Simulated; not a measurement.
# WBr6K2, PBE: a self-consistent calculation at fixed positions

Program: an electronic-structure code (development build), plane waves with its own PAW datasets. The cell is a known structure type with other elements put in, then strained and with its atoms displaced. It was generated, and needn't be a real material.

## Input

Lengths are in Å, energies in eV and positions fractional. Keys for the starting density, mixing and convergence are left out.

```yaml
crystal:
  lattice:
    - [0.015987, 5.150612, 5.303054]
    - [5.30475, 0.020606, 5.298436]
    - [5.219742, 5.060986, 0.105614]
  atoms:
    - { symbol: W, position: [0.995456, 0.947503, 0.041992] }
    - { symbol: Br, position: [0.775813, 0.262082, 0.226781] }
    - { symbol: Br, position: [0.285993, 0.754451, 0.2398] }
    - { symbol: Br, position: [0.249226, 0.746199, 0.729873] }
    - { symbol: Br, position: [0.742091, 0.236992, 0.743825] }
    - { symbol: Br, position: [0.281346, 0.224745, 0.752961] }
    - { symbol: Br, position: [0.774351, 0.722443, 0.237461] }
    - { symbol: K, position: [0.224923, 0.252469, 0.286851] }
    - { symbol: K, position: [0.824135, 0.743832, 0.768703] }
kpoints:
  mp_grid: { grid: [3, 3, 3], shift: [0.5, 0.5, 0.5] }
magnetization:
  spin_polarized: false
scf:
  occupations: { method: fermi_dirac }
  lower_state_search: "off"
hamiltonian:
  pseudopotentials: { kind: paw }
  xc: pbe
basis:
  ecutwfc: 420
```

## Result

- Free energy: -30167.0518 eV per cell, -3351.8946 eV per atom (its zero depends on the PAW datasets)
- Energy extrapolated to zero smearing: -30166.8948 eV per cell
- Valence electrons: 74
- k-points at the start of the run: 14
- Spin: not polarised

Electrons near each atom are the smooth valence density's integral over a sphere (radii in Å: W 1.40, Br 1.40, K 1.40). The spheres may overlap, only waves up to 11 Å⁻¹ are summed, and the values aren't ionic charges.

| Atom | Electrons |
|---|---|
| W 1 | 12.08 |
| Br 2 | 6.05 |
| Br 3 | 6.08 |
| Br 4 | 6.07 |
| Br 5 | 6.04 |
| Br 6 | 6.04 |
| Br 7 | 6.20 |
| K 8 | 7.79 |
| K 9 | 7.82 |

Long-wave Fourier components of the smooth valence density, as its integral over the cell times exp(-iG·r), in electrons:

| h k l | d, Å | Re | Im |
|---|---|---|---|
| 1 1 1 | 6.055 | 4.03 | 1.99 |
| 1 0 0 | 6.033 | 15.2 | -0.38 |
| 0 1 0 | 6.022 | 10.5 | 3.52 |
| 0 0 1 | 5.894 | 11.1 | -2.51 |
| 0 1 1 | 5.253 | 7.31 | 4.75 |
| 1 1 0 | 5.246 | 7.02 | 4.19 |
| 1 0 1 | 5.094 | 7.91 | 1.34 |
| 1 2 1 | 3.749 | 11.2 | -1.19 |
| 2 1 1 | 3.695 | 10.1 | -1.91 |
| 1 -1 0 | 3.682 | 11.1 | -5.73 |
| 1 0 -1 | 3.676 | 11.7 | 5.01 |
| 1 1 2 | 3.632 | 11.0 | -8.14 |
| 0 1 -1 | 3.616 | 10.8 | 5.00 |
| 2 2 1 | 3.187 | 8.38 | 1.40 |

This state isn't known to be the ground state.
